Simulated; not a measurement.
# Ga2Ni4, PBE: a self-consistent calculation at fixed positions

Program: an electronic-structure code (development build), plane waves with its own PAW datasets. The cell is a known structure type with other elements put in, then strained and with its atoms displaced. It was generated, and needn't be a real material.

## Input

Lengths are in Å, energies in eV and positions fractional. Keys for the starting density, mixing and convergence are left out.

```yaml
crystal:
  lattice:
    - [3.860938, -0.010113, -0.012647]
    - [-1.939227, 3.351185, 0.011878]
    - [-0.015944, 0.008085, 4.835957]
  atoms:
    - { symbol: Ga, position: [0.321999, 0.661156, 0.248602] }
    - { symbol: Ga, position: [0.672606, 0.359877, 0.757465] }
    - { symbol: Ni, position: [0.361485, 0.663642, 0.752757] }
    - { symbol: Ni, position: [0.672914, 0.327091, 0.2599] }
    - { symbol: Ni, position: [0.977889, 0.979854, 0.000942] }
    - { symbol: Ni, position: [0.010942, 0.005104, 0.52409] }
kpoints:
  mp_grid: { grid: [5, 5, 4], shift: [0.5, 0.5, 0.5] }
magnetization:
  spin_polarized: false
scf:
  occupations: { method: fermi_dirac }
  lower_state_search: "off"
hamiltonian:
  pseudopotentials: { kind: paw }
  xc: pbe
basis:
  ecutwfc: 420
```

## Result

- Free energy: -30925.6355 eV per cell, -5154.2726 eV per atom (its zero depends on the PAW datasets)
- Energy extrapolated to zero smearing: -30925.5899 eV per cell
- Valence electrons: 98
- k-points at the start of the run: 50
- Spin: not polarised

Electrons near each atom are the smooth valence density's integral over a sphere (radii in Å: Ga 1.40, Ni 1.38). The spheres may overlap, only waves up to 11 Å⁻¹ are summed, and the values aren't ionic charges.

| Atom | Electrons |
|---|---|
| Ga 1 | 12.91 |
| Ga 2 | 13.07 |
| Ni 3 | 18.48 |
| Ni 4 | 18.35 |
| Ni 5 | 18.25 |
| Ni 6 | 18.22 |

Long-wave Fourier components of the smooth valence density, as its integral over the cell times exp(-iG·r), in electrons:

| h k l | d, Å | Re | Im |
|---|---|---|---|
| 0 0 1 | 4.836 | 0.08 | 2.34 |
| 1 -1 0 | 3.352 | 7.13 | 0.68 |
| 0 1 0 | 3.346 | 3.22 | 1.69 |
| 1 0 0 | 3.337 | 3.86 | 2.59 |
| 1 -1 -1 | 2.764 | 8.08 | -5.19 |
| 0 1 1 | 2.756 | -8.63 | 3.03 |
| 1 0 -1 | 2.752 | -6.16 | 2.84 |
| 0 1 -1 | 2.747 | 8.64 | 2.45 |
| 1 -1 1 | 2.745 | -7.36 | 7.59 |
| 1 0 1 | 2.741 | 6.28 | 1.37 |
| 0 0 2 | 2.418 | -16.4 | -1.22 |
| 1 -1 -2 | 1.968 | 34.2 | 3.15 |
| 0 1 2 | 1.963 | 39.4 | -3.65 |
| 1 0 -2 | 1.962 | 39.2 | 3.95 |

This state isn't known to be the ground state.
